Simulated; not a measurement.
# S6Tl6B2, PBE: a self-consistent calculation at fixed positions

Program: an electronic-structure code (development build), plane waves with its own PAW datasets. The cell is strained, with displaced atoms. It was generated, and needn't be a real material.

## Input

Lengths are in Å, energies in eV and positions fractional. Keys for the starting density, mixing and convergence are left out.

```yaml
crystal:
  lattice:
    - [5.631913, 0.054037, -0.028685]
    - [0.096271, 9.482366, -0.016004]
    - [-1.013653, -0.020319, 6.752019]
  atoms:
    - { symbol: S, position: [0.68346, 0.253099, 0.44104] }
    - { symbol: S, position: [0.340117, 0.768024, 0.548224] }
    - { symbol: Tl, position: [0.730895, 0.569565, 0.317518] }
    - { symbol: Tl, position: [0.282519, 0.041875, 0.670181] }
    - { symbol: Tl, position: [0.279723, 0.443612, 0.668985] }
    - { symbol: Tl, position: [0.729098, 0.951492, 0.339146] }
    - { symbol: B, position: [0.394605, 0.252, 0.253296] }
    - { symbol: B, position: [0.606933, 0.761103, 0.751835] }
    - { symbol: S, position: [0.235178, 0.094189, 0.168398] }
    - { symbol: S, position: [0.742271, 0.586039, 0.831102] }
    - { symbol: S, position: [0.739547, 0.913506, 0.832531] }
    - { symbol: S, position: [0.28614, 0.423334, 0.188282] }
    - { symbol: Tl, position: [0.810095, 0.2367, 0.989222] }
    - { symbol: Tl, position: [0.178314, 0.749576, 0.016204] }
kpoints:
  mp_grid: { grid: [3, 2, 3], shift: [0.5, 0.5, 0.0] }
magnetization:
  spin_polarized: false
scf:
  occupations: { method: fermi_dirac }
  lower_state_search: "off"
hamiltonian:
  pseudopotentials: { kind: paw }
  xc: pbe
basis:
  ecutwfc: 420
```

## Result

- Free energy: -74394.4043 eV per cell, -5313.8860 eV per atom (its zero depends on the PAW datasets)
- Energy extrapolated to zero smearing: -74394.4042 eV per cell
- Valence electrons: 120
- k-points at the start of the run: 9
- Spin: not polarised

Electrons near each atom are the smooth valence density's integral over a sphere (radii in Å: S 1.32, Tl 1.40, B 1.15). The spheres may overlap, only waves up to 11 Å⁻¹ are summed, and the values aren't ionic charges.

| Atom | Electrons |
|---|---|
| S 1 | 5.34 |
| S 2 | 5.39 |
| Tl 3 | 11.16 |
| Tl 4 | 11.20 |
| Tl 5 | 11.14 |
| Tl 6 | 11.16 |
| B 7 | 3.30 |
| B 8 | 3.39 |
| S 9 | 5.46 |
| S 10 | 5.39 |
| S 11 | 5.60 |
| S 12 | 5.50 |
| Tl 13 | 11.16 |
| Tl 14 | 11.15 |

Long-wave Fourier components of the smooth valence density, as the integral over the cell of the density times exp(-iG·r), in electrons:

| h k l | d, Å | Re | Im |
|---|---|---|---|
| 0 1 0 | 9.481 | 2.20 | 1.43 |
| 0 0 1 | 6.747 | 0.64 | -1.09 |
| 1 0 0 | 5.564 | -7.62 | 1.03 |
| 0 1 -1 | 5.505 | 1.66 | -1.50 |
| 0 1 1 | 5.489 | -3.07 | 1.23 |
| 1 1 0 | 4.839 | 1.80 | 1.08 |
| 1 -1 0 | 4.760 | -0.35 | 0.36 |
| 0 2 0 | 4.740 | 6.16 | -1.11 |
| 1 0 -1 | 4.658 | -2.59 | 2.10 |
| 1 1 -1 | 4.211 | 8.96 | 1.49 |
| 1 -1 -1 | 4.151 | -7.39 | 0.63 |
| 1 0 1 | 4.002 | 28.4 | -0.44 |
| 0 2 -1 | 3.885 | -16.4 | -5.06 |
| 0 2 1 | 3.873 | -23.1 | -1.78 |

This state isn't known to be the ground state.
